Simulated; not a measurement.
# F6PdZn, r2SCAN: a self-consistent calculation at fixed positions

Program: an electronic-structure code (development build), plane waves with its own PAW datasets. The cell is strained, with displaced atoms. It was generated, and needn't be a real material.

## Input

Lengths are in Å, energies in eV and positions fractional. Keys for the starting density, mixing and convergence are left out.

```yaml
crystal:
  lattice:
    - [2.462659, 4.349428, -0.058447]
    - [-2.443657, 4.338457, -0.038895]
    - [-0.024359, -2.947772, 4.580811]
  atoms:
    - { symbol: F, position: [0.208896, 0.676417, 0.766531] }
    - { symbol: F, position: [0.894705, 0.260988, 0.802591] }
    - { symbol: F, position: [0.638443, 0.929456, 0.780771] }
    - { symbol: F, position: [0.771036, 0.351175, 0.215664] }
    - { symbol: F, position: [0.052811, 0.771803, 0.206909] }
    - { symbol: F, position: [0.367484, 0.114953, 0.208027] }
    - { symbol: Pd, position: [0.962486, 0.981703, 0.957587] }
    - { symbol: Zn, position: [0.507484, 0.487717, 0.487932] }
kpoints:
  mp_grid: { grid: [5, 5, 4], shift: [0.5, 0.5, 0.5] }
magnetization:
  spin_polarized: false
scf:
  occupations: { method: fermi_dirac, width: 0.0102 }
  lower_state_search: "off"
hamiltonian:
  pseudopotentials: { kind: paw }
  xc: r2scan
basis:
  ecutwfc: 500
```

## Result

- Free energy: -15161.6916 eV per cell, -1895.2114 eV per atom (its zero depends on the PAW datasets)
- Energy extrapolated to zero smearing: -15161.6916 eV per cell
- Valence electrons: 72
- k-points at the start of the run: 50
- Spin: not polarised

Electrons near each atom are the smooth valence density's integral over a sphere (radii in Å: F 0.96, Pd 1.40, Zn 1.40). The spheres may overlap, only waves up to 11 Å⁻¹ are summed, and the values aren't ionic charges.

| Atom | Electrons |
|---|---|
| F 1 | 6.97 |
| F 2 | 6.84 |
| F 3 | 7.22 |
| F 4 | 6.82 |
| F 5 | 6.77 |
| F 6 | 6.74 |
| Pd 7 | 20.90 |
| Zn 8 | 11.08 |

Long-wave Fourier components of the smooth valence density, as its integral over the cell times exp(-iG·r), in electrons:

| h k l | d, Å | Re | Im |
|---|---|---|---|
| 0 0 1 | 4.547 | 12.6 | 2.87 |
| 1 1 -1 | 4.166 | 5.99 | -0.14 |
| 0 1 0 | 4.065 | 8.22 | -0.19 |
| 1 0 0 | 4.063 | 8.69 | 5.62 |
| 1 0 -1 | 3.655 | 25.9 | -0.36 |
| 1 1 0 | 3.627 | 24.4 | 6.62 |
| 0 1 -1 | 3.623 | 27.8 | -3.79 |
| 1 1 -2 | 2.712 | 13.7 | -5.61 |
| 0 1 1 | 2.658 | 13.9 | 4.38 |
| 1 0 1 | 2.644 | 15.9 | 5.93 |
| 2 1 -1 | 2.498 | 2.67 | 3.43 |
| 1 2 -1 | 2.489 | 5.96 | 3.70 |
| 1 -1 0 | 2.453 | 2.51 | -2.43 |
| 1 0 -2 | 2.320 | 1.24 | -2.64 |

This state isn't known to be the ground state.
